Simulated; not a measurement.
# Hf2Pd, PBE: a self-consistent calculation at fixed positions

Program: an electronic-structure code (development build), plane waves with its own PAW datasets. The cell is a known structure type with other elements put in, at an estimated volume. It was generated, and needn't be a real material.

## Input

Lengths are in Å, energies in eV and positions fractional. Keys for the starting density, mixing and convergence are left out.

```yaml
crystal:
  lattice:
    - [0.0, 3.177948, 0.0]
    - [3.177948, 0.0, 0.0]
    - [1.588974, 1.588974, -5.581487]
  atoms:
    - { symbol: Hf, position: [0.34, 0.34, 0.32] }
    - { symbol: Hf, position: [0.66, 0.66, 0.68] }
    - { symbol: Pd, position: [0.0, 0.0, 0.0] }
kpoints:
  mp_grid: { grid: [6, 6, 3], shift: [0.5, 0.5, 0.0] }
magnetization:
  spin_polarized: false
scf:
  occupations: { method: gaussian, width: 0.022 }
  lower_state_search: "off"
hamiltonian:
  pseudopotentials: { kind: paw }
  xc: pbe
basis:
  ecutwfc: 420
```

## Result

- Free energy: -38417.0265 eV per cell, -12805.6755 eV per atom (its zero depends on the PAW datasets)
- Energy extrapolated to zero smearing: -38417.0265 eV per cell
- Valence electrons: 70
- k-points at the start of the run: 33
- Spin: not polarised

Electrons near each atom are the smooth valence density's integral over a sphere (radii in Å: Hf 1.40, Pd 1.40). The spheres may overlap, only waves up to 11 Å⁻¹ are summed, and the values aren't ionic charges.

| Atom | Electrons |
|---|---|
| Hf 1 | 24.09 |
| Hf 2 | 24.09 |
| Pd 3 | 17.45 |

Long-wave Fourier components of the smooth valence density, as its integral over the cell times exp(-iG·r), in electrons:

| h k l | d, Å | Re | Im |
|---|---|---|---|
| 0 0 1 | 5.582 | -3.72 | 0.00 |
| 0 1 0 | 3.057 | -7.00 | 0.00 |
| 0 1 1 | 3.057 | -7.00 | 0.00 |
| 1 0 0 | 3.057 | -7.00 | 0.00 |
| 1 0 1 | 3.057 | -7.00 | 0.00 |
| 0 0 2 | 2.791 | -10.0 | 0.00 |
| 0 1 2 | 2.417 | 38.6 | 0.00 |
| 0 1 -1 | 2.417 | 38.6 | 0.00 |
| 1 0 2 | 2.417 | 38.6 | 0.00 |
| 1 0 -1 | 2.417 | 38.6 | 0.00 |
| 1 1 1 | 2.247 | 36.1 | 0.00 |
| 1 -1 0 | 2.247 | 36.1 | 0.00 |
| 1 1 0 | 2.084 | -2.94 | 0.00 |
| 1 1 2 | 2.084 | -2.94 | 0.00 |

This state isn't known to be the ground state.
